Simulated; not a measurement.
# Si2Re2PrP, PBE: a self-consistent calculation at fixed positions

Program: an electronic-structure code (development build), plane waves with its own PAW datasets. The cell is a known structure type with other elements put in, at an estimated volume. It was generated, and needn't be a real material.

## Input

Lengths are in Å, energies in eV and positions fractional. Keys for the starting density, mixing and convergence are left out.

```yaml
crystal:
  lattice:
    - [4.37961451, 0.0, 0.0]
    - [0.0, 4.37961451, 0.0]
    - [0.0, 0.0, 5.62202472]
  atoms:
    - { symbol: Si, position: [0.5, 0.5, 0.2788] }
    - { symbol: Si, position: [0.5, 0.5, 0.7212] }
    - { symbol: Re, position: [0.0, 0.5, 0.0] }
    - { symbol: Re, position: [0.5, 0.0, 0.0] }
    - { symbol: Pr, position: [0.0, 0.0, 0.5] }
    - { symbol: P, position: [0.0, 0.0, 0.0] }
kpoints:
  mp_grid: { grid: [4, 4, 3], shift: [0.0, 0.0, 0.5] }
magnetization:
  spin_polarized: false
scf:
  occupations: { method: gaussian, width: 0.0268 }
  lower_state_search: "off"
hamiltonian:
  pseudopotentials: { kind: paw }
  xc: pbe
basis:
  ecutwfc: 420
```

## Result

- Free energy: -30698.4738 eV per cell, -5116.4123 eV per atom (its zero depends on the PAW datasets)
- Energy extrapolated to zero smearing: -30698.4677 eV per cell
- Valence electrons: 56
- k-points at the start of the run: 12
- Spin: not polarised

Electrons near each atom are the smooth valence density's integral over a sphere (radii in Å: Si 1.40, Re 1.40, Pr 1.40, P 1.39). The spheres may overlap, only waves up to 11 Å⁻¹ are summed, and the values aren't ionic charges.

| Atom | Electrons |
|---|---|
| Si 1 | 3.38 |
| Si 2 | 3.38 |
| Re 3 | 14.01 |
| Re 4 | 14.01 |
| Pr 5 | 10.41 |
| P 6 | 6.19 |

Long-wave Fourier components of the smooth valence density, as its integral over the cell times exp(-iG·r), in electrons:

| h k l | d, Å | Re | Im |
|---|---|---|---|
| 0 0 1 | 5.622 | 17.8 | 0.00 |
| 0 1 0 | 4.380 | 7.14 | 0.00 |
| 1 0 0 | 4.380 | 7.14 | 0.00 |
| 0 1 1 | 3.455 | -3.79 | 0.00 |
| 0 1 -1 | 3.455 | -3.79 | 0.00 |
| 1 0 1 | 3.455 | -3.79 | 0.00 |
| 1 0 -1 | 3.455 | -3.79 | 0.00 |
| 1 1 0 | 3.097 | -7.11 | 0.00 |
| 1 -1 0 | 3.097 | -7.11 | 0.00 |
| 0 0 2 | 2.811 | 20.1 | 0.00 |
| 1 1 1 | 2.712 | -18.2 | 0.00 |
| 1 1 -1 | 2.712 | -18.2 | 0.00 |
| 1 -1 1 | 2.712 | -18.2 | 0.00 |
| 1 -1 -1 | 2.712 | -18.2 | 0.00 |

This state isn't known to be the ground state.
